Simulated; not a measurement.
# Bi4Nd2AuHf, a composed functional: a self-consistent calculation at fixed positions

Program: an electronic-structure code (development build), plane waves with its own PAW datasets. The cell is a crystal's, with a point defect. It was generated, and needn't be a real material.

## Input

Lengths are in Å, energies in eV and positions fractional. Keys for the starting density, mixing and convergence are left out.

```yaml
crystal:
  lattice:
    - [4.764829, 0.120924, -0.048937]
    - [0.120924, 4.644418, -0.148416]
    - [-0.104838, -0.317956, 10.014471]
  atoms:
    - { symbol: Bi, position: [0.215477, 0.243754, 0.827927] }
    - { symbol: Bi, position: [0.739158, 0.753256, 0.157886] }
    - { symbol: Nd, position: [0.714714, 0.759976, 0.743858] }
    - { symbol: Nd, position: [0.300677, 0.239595, 0.237093] }
    - { symbol: Bi, position: [0.717068, 0.287189, 0.48384] }
    - { symbol: Bi, position: [0.248338, 0.775102, 0.505042] }
    - { symbol: Au, position: [0.759524, 0.226635, 0.013611] }
    - { symbol: Hf, position: [0.218074, 0.742959, 0.984629] }
kpoints:
  mp_grid: { grid: [4, 4, 2], shift: [0.5, 0.0, 0.5] }
magnetization:
  spin_polarized: false
scf:
  occupations: { method: fermi_dirac }
  lower_state_search: "off"
hamiltonian:
  pseudopotentials: { kind: paw }
  xc: { exchange: b88, correlation: vwn5 }
basis:
  ecutwfc: 420
```

## Result

- Free energy: -94139.3734 eV per cell, -11767.4217 eV per atom (its zero depends on the PAW datasets)
- Energy extrapolated to zero smearing: -94138.8621 eV per cell
- Valence electrons: 133
- k-points at the start of the run: 16
- Spin: not polarised

Electrons near each atom are the smooth valence density's integral over a sphere (radii in Å: Bi 1.40, Nd 1.40, Au 1.40, Hf 1.40). The spheres may overlap, only waves up to 11 Å⁻¹ are summed, and the values aren't ionic charges.

| Atom | Electrons |
|---|---|
| Bi 1 | 13.14 |
| Bi 2 | 13.14 |
| Nd 3 | 11.61 |
| Nd 4 | 11.62 |
| Bi 5 | 12.95 |
| Bi 6 | 12.94 |
| Au 7 | 18.01 |
| Hf 8 | 24.12 |

Long-wave Fourier components of the smooth valence density, as its integral over the cell times exp(-iG·r), in electrons:

| h k l | d, Å | Re | Im |
|---|---|---|---|
| 0 0 1 | 9.998 | 29.6 | 0.55 |
| 0 0 2 | 4.999 | 28.7 | -0.28 |
| 1 0 0 | 4.759 | -0.64 | -5.59 |
| 0 1 0 | 4.633 | 2.42 | 6.51 |
| 1 0 -1 | 4.328 | 2.69 | -9.69 |
| 0 1 -1 | 4.308 | 7.20 | 5.51 |
| 1 0 1 | 4.267 | 12.6 | -1.45 |
| 0 1 1 | 4.106 | -2.23 | 5.81 |
| 0 1 -2 | 3.510 | -12.8 | 8.41 |
| 1 0 -2 | 3.479 | -12.6 | -7.56 |
| 1 0 2 | 3.416 | 24.3 | -1.70 |
| 1 1 0 | 3.407 | 16.5 | 2.13 |
| 0 0 3 | 3.333 | -5.47 | -2.27 |
| 0 1 2 | 3.296 | 10.4 | 6.27 |

This state isn't known to be the ground state.
